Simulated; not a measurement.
# K2F6RhLa, PBE: a self-consistent calculation at fixed positions

Program: an electronic-structure code (development build), plane waves with its own PAW datasets. The cell is a known structure type with other elements put in, then strained and with its atoms displaced. It was generated, and needn't be a real material.

## Input

Lengths are in Å, energies in eV and positions fractional. Keys for the starting density, mixing and convergence are left out.

```yaml
crystal:
  lattice:
    - [-0.084216, 4.168296, 4.273594]
    - [4.300996, -0.076127, 4.265504]
    - [4.215694, 4.074905, 0.009175]
  atoms:
    - { symbol: K, position: [0.294311, 0.217975, 0.210554] }
    - { symbol: K, position: [0.754826, 0.706818, 0.772582] }
    - { symbol: F, position: [0.747298, 0.262388, 0.222738] }
    - { symbol: F, position: [0.222486, 0.762561, 0.245012] }
    - { symbol: F, position: [0.275002, 0.72687, 0.758109] }
    - { symbol: F, position: [0.789935, 0.246227, 0.713349] }
    - { symbol: F, position: [0.273575, 0.187066, 0.737492] }
    - { symbol: F, position: [0.711907, 0.81537, 0.235984] }
    - { symbol: Rh, position: [0.968615, 0.02427, 0.008003] }
    - { symbol: La, position: [0.484349, 0.47931, 0.492583] }
kpoints:
  mp_grid: { grid: [4, 4, 4], shift: [0.0, 0.0, 0.5] }
magnetization:
  spin_polarized: false
scf:
  occupations: { method: fermi_dirac }
  lower_state_search: "off"
hamiltonian:
  pseudopotentials: { kind: paw }
  xc: pbe
basis:
  ecutwfc: 420
```

## Result

- Free energy: -20584.2399 eV per cell, -2058.4240 eV per atom (its zero depends on the PAW datasets)
- Energy extrapolated to zero smearing: -20584.1229 eV per cell
- Valence electrons: 88
- k-points at the start of the run: 32
- Spin: not polarised

Electrons near each atom are the smooth valence density's integral over a sphere (radii in Å: K 1.40, F 0.96, Rh 1.40, La 1.40). The spheres may overlap, only waves up to 11 Å⁻¹ are summed, and the values aren't ionic charges.

| Atom | Electrons |
|---|---|
| K 1 | 7.85 |
| K 2 | 7.83 |
| F 3 | 6.83 |
| F 4 | 6.78 |
| F 5 | 6.72 |
| F 6 | 6.78 |
| F 7 | 6.77 |
| F 8 | 6.75 |
| Rh 9 | 16.73 |
| La 10 | 8.71 |

Long-wave Fourier components of the smooth valence density, as its integral over the cell times exp(-iG·r), in electrons:

| h k l | d, Å | Re | Im |
|---|---|---|---|
| 1 0 0 | 4.968 | 4.05 | 2.16 |
| 0 1 0 | 4.955 | 10.6 | -3.23 |
| 1 1 1 | 4.837 | 11.2 | -1.57 |
| 0 0 1 | 4.823 | 9.77 | -0.94 |
| 0 1 1 | 4.298 | 18.6 | -4.24 |
| 1 1 0 | 4.265 | 19.6 | -0.76 |
| 1 0 1 | 4.157 | 18.8 | 4.45 |
| 1 -1 0 | 3.050 | 11.6 | 1.46 |
| 1 2 1 | 3.028 | 14.9 | 2.41 |
| 1 0 -1 | 3.027 | 12.8 | 0.95 |
| 2 1 1 | 2.983 | 13.8 | 0.78 |
| 0 1 -1 | 2.971 | 14.2 | 3.40 |
| 1 1 2 | 2.930 | 12.9 | 1.66 |
| 1 -1 -1 | 2.612 | 6.55 | 2.45 |

This state isn't known to be the ground state.
